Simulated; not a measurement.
# Cs2YCl6Na, a composed functional: a self-consistent calculation at fixed positions

Program: an electronic-structure code (development build), plane waves with its own PAW datasets. The cell is a known structure type with other elements put in, at an estimated volume, with no exact symmetry. It was generated, and needn't be a real material.

## Input

Lengths are in Å, energies in eV and positions fractional. Keys for the starting density, mixing and convergence are left out.

```yaml
crystal:
  lattice:
    - [-0.01220751, 5.18339935, 5.16118575]
    - [5.24849677, -0.02697238, 5.17595062]
    - [5.22806384, 5.1777303, -0.00653846]
  atoms:
    - { symbol: Cs, position: [0.247065, 0.233021, 0.25217] }
    - { symbol: Cs, position: [0.762425, 0.72823, 0.760952] }
    - { symbol: "Y", position: [0.997091, 0.009972, 0.009591] }
    - { symbol: Cl, position: [0.764869, 0.239377, 0.250195] }
    - { symbol: Cl, position: [0.245247, 0.757789, 0.228868] }
    - { symbol: Cl, position: [0.260963, 0.759494, 0.747115] }
    - { symbol: Cl, position: [0.773441, 0.252146, 0.742486] }
    - { symbol: Cl, position: [0.26258, 0.212404, 0.758001] }
    - { symbol: Cl, position: [0.765793, 0.77126, 0.216836] }
    - { symbol: Na, position: [0.497346, 0.485556, 0.525282] }
kpoints:
  mp_grid: { grid: [3, 3, 3], shift: [0.5, 0.5, 0.0] }
magnetization:
  spin_polarized: false
scf:
  occupations: { method: fermi_dirac, width: 0.017 }
  lower_state_search: "off"
hamiltonian:
  pseudopotentials: { kind: paw }
  xc: { exchange: { rpw86: 0.43, slater: 0.57 }, correlation: lda }
basis:
  ecutwfc: 420
```

## Result

- Free energy: -23027.2892 eV per cell, -2302.7289 eV per atom (its zero depends on the PAW datasets)
- Energy extrapolated to zero smearing: -23027.2892 eV per cell
- Valence electrons: 80
- k-points at the start of the run: 14
- Spin: not polarised

Electrons near each atom are the smooth valence density's integral over a sphere (radii in Å: Cs 1.40, Y 1.40, Cl 1.28, Na 1.40). The spheres may overlap, only waves up to 11 Å⁻¹ are summed, and the values aren't ionic charges.

| Atom | Electrons |
|---|---|
| Cs 1 | 6.67 |
| Cs 2 | 6.67 |
| Y 3 | 9.15 |
| Cl 4 | 6.29 |
| Cl 5 | 6.30 |
| Cl 6 | 6.26 |
| Cl 7 | 6.28 |
| Cl 8 | 6.31 |
| Cl 9 | 6.29 |
| Na 10 | 8.36 |

Long-wave Fourier components of the smooth valence density, as its integral over the cell times exp(-iG·r), in electrons:

| h k l | d, Å | Re | Im |
|---|---|---|---|
| 0 1 0 | 6.032 | 3.61 | -1.13 |
| 1 0 0 | 6.009 | 2.56 | -0.12 |
| 0 0 1 | 6.001 | 2.98 | 0.96 |
| 1 1 1 | 5.990 | 2.41 | -0.46 |
| 0 1 1 | 5.244 | 15.2 | -0.50 |
| 1 0 1 | 5.194 | 15.3 | -1.91 |
| 1 1 0 | 5.172 | 15.4 | -2.08 |
| 1 -1 0 | 3.702 | 12.7 | -1.52 |
| 1 2 1 | 3.685 | 13.0 | 0.14 |
| 1 0 -1 | 3.679 | 12.9 | 2.85 |
| 1 1 2 | 3.679 | 12.7 | -1.68 |
| 0 1 -1 | 3.672 | 13.1 | 4.42 |
| 2 1 1 | 3.657 | 12.9 | -1.03 |
| 0 2 1 | 3.164 | -0.43 | -0.90 |

This state isn't known to be the ground state.
